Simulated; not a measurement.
# PdGe2, BLYP: a self-consistent calculation at fixed positions

Program: an electronic-structure code (development build), plane waves with its own PAW datasets. The cell is a known structure type with other elements put in, at an estimated volume. It was generated, and needn't be a real material.

## Input

Lengths are in Å, energies in eV and positions fractional. Keys for the starting density, mixing and convergence are left out.

```yaml
crystal:
  lattice:
    - [0.0, 2.882648, 2.882648]
    - [2.882648, 0.0, 2.882648]
    - [2.882648, 2.882648, 0.0]
  atoms:
    - { symbol: Pd, position: [0.0, 0.0, 0.0] }
    - { symbol: Ge, position: [0.25, 0.25, 0.25] }
    - { symbol: Ge, position: [0.75, 0.75, 0.75] }
kpoints:
  mp_grid: { grid: [5, 5, 5], shift: [0.0, 0.0, 0.0] }
magnetization:
  spin_polarized: false
scf:
  occupations: { method: fermi_dirac }
  lower_state_search: "off"
hamiltonian:
  pseudopotentials: { kind: paw }
  xc: blyp
basis:
  ecutwfc: 420
```

## Result

- Free energy: -15597.3916 eV per cell, -5199.1305 eV per atom (its zero depends on the PAW datasets)
- Energy extrapolated to zero smearing: -15597.3599 eV per cell
- Valence electrons: 46
- k-points at the start of the run: 10
- Spin: not polarised

Electrons near each atom are the smooth valence density's integral over a sphere (radii in Å: Pd 1.40, Ge 1.40). The spheres may overlap, only waves up to 11 Å⁻¹ are summed, and the values aren't ionic charges.

| Atom | Electrons |
|---|---|
| Pd 1 | 17.81 |
| Ge 2 | 13.12 |
| Ge 3 | 13.12 |

Long-wave Fourier components of the smooth valence density, as its integral over the cell times exp(-iG·r), in electrons:

| h k l | d, Å | Re | Im |
|---|---|---|---|
| 0 0 1 | 3.329 | 12.6 | 0.00 |
| 0 1 0 | 3.329 | 12.6 | 0.00 |
| 1 0 0 | 3.329 | 12.6 | 0.00 |
| 1 1 1 | 3.329 | 12.6 | 0.00 |
| 0 1 1 | 2.883 | -7.65 | 0.00 |
| 1 0 1 | 2.883 | -7.65 | 0.00 |
| 1 1 0 | 2.883 | -7.65 | 0.00 |
| 0 1 -1 | 2.038 | 22.4 | 0.00 |
| 1 0 -1 | 2.038 | 22.4 | 0.00 |
| 1 1 2 | 2.038 | 22.4 | 0.00 |
| 1 2 1 | 2.038 | 22.4 | 0.00 |
| 1 -1 0 | 2.038 | 22.4 | 0.00 |
| 2 1 1 | 2.038 | 22.4 | 0.00 |
| 0 1 2 | 1.738 | 5.73 | 0.00 |

This state isn't known to be the ground state.
